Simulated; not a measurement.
# NaBr6YCs2, PBE: a self-consistent calculation at fixed positions

Program: an electronic-structure code (development build), plane waves with its own PAW datasets. The cell is strained, with displaced atoms. It was generated, and needn't be a real material.

## Input

Lengths are in Å, energies in eV and positions fractional. Keys for the starting density, mixing and convergence are left out.

```yaml
crystal:
  lattice:
    - [0.045282, 5.724007, 5.959483]
    - [5.714694, 0.231479, 5.773287]
    - [5.764374, 5.58749, 0.181799]
  atoms:
    - { symbol: Na, position: [0.525029, 0.505741, 0.487228] }
    - { symbol: Br, position: [0.717444, 0.231995, 0.260302] }
    - { symbol: Br, position: [0.278443, 0.755656, 0.259287] }
    - { symbol: Br, position: [0.23633, 0.808216, 0.716288] }
    - { symbol: Br, position: [0.745863, 0.242025, 0.74689] }
    - { symbol: Br, position: [0.246821, 0.295159, 0.703661] }
    - { symbol: Br, position: [0.758915, 0.711751, 0.272384] }
    - { symbol: "Y", position: [0.017412, 0.989314, 0.99544] }
    - { symbol: Cs, position: [0.219421, 0.277678, 0.2284] }
    - { symbol: Cs, position: [0.725384, 0.796953, 0.717193] }
kpoints:
  mp_grid: { grid: [3, 3, 3], shift: [0.0, 0.0, 0.0] }
magnetization:
  spin_polarized: false
scf:
  occupations: { method: fermi_dirac }
  lower_state_search: "off"
hamiltonian:
  pseudopotentials: { kind: paw }
  xc: pbe
basis:
  ecutwfc: 420
```

## Result

- Free energy: -33393.2164 eV per cell, -3339.3216 eV per atom (its zero depends on the PAW datasets)
- Energy extrapolated to zero smearing: -33393.2164 eV per cell
- Valence electrons: 80
- k-points at the start of the run: 14
- Spin: not polarised

Electrons near each atom are the smooth valence density's integral over a sphere (radii in Å: Na 1.40, Br 1.40, Y 1.40, Cs 1.40). The spheres may overlap, only waves up to 11 Å⁻¹ are summed, and the values aren't ionic charges.

| Atom | Electrons |
|---|---|
| Na 1 | 8.43 |
| Br 2 | 6.10 |
| Br 3 | 6.10 |
| Br 4 | 6.13 |
| Br 5 | 6.12 |
| Br 6 | 6.07 |
| Br 7 | 6.11 |
| Y 8 | 8.66 |
| Cs 9 | 6.68 |
| Cs 10 | 6.68 |

Long-wave Fourier components of the smooth valence density, as its integral over the cell times exp(-iG·r), in electrons:

| h k l | d, Å | Re | Im |
|---|---|---|---|
| 1 1 1 | 6.730 | -0.19 | 1.07 |
| 1 0 0 | 6.657 | -0.45 | 0.41 |
| 0 0 1 | 6.446 | -4.39 | -0.78 |
| 0 1 0 | 6.369 | 1.64 | 0.33 |
| 1 1 0 | 5.766 | 14.3 | -1.24 |
| 0 1 1 | 5.716 | 14.9 | 3.02 |
| 1 0 1 | 5.531 | 14.9 | -1.42 |
| 2 1 1 | 4.128 | 14.1 | 3.19 |
| 1 0 -1 | 4.063 | 14.7 | -3.00 |
| 1 2 1 | 4.056 | 15.3 | -2.45 |
| 1 1 2 | 4.009 | 14.4 | 2.91 |
| 1 -1 0 | 3.942 | 13.7 | 0.06 |
| 0 1 -1 | 3.868 | 13.7 | -5.15 |
| 2 2 1 | 3.530 | 2.98 | 2.56 |

This state isn't known to be the ground state.
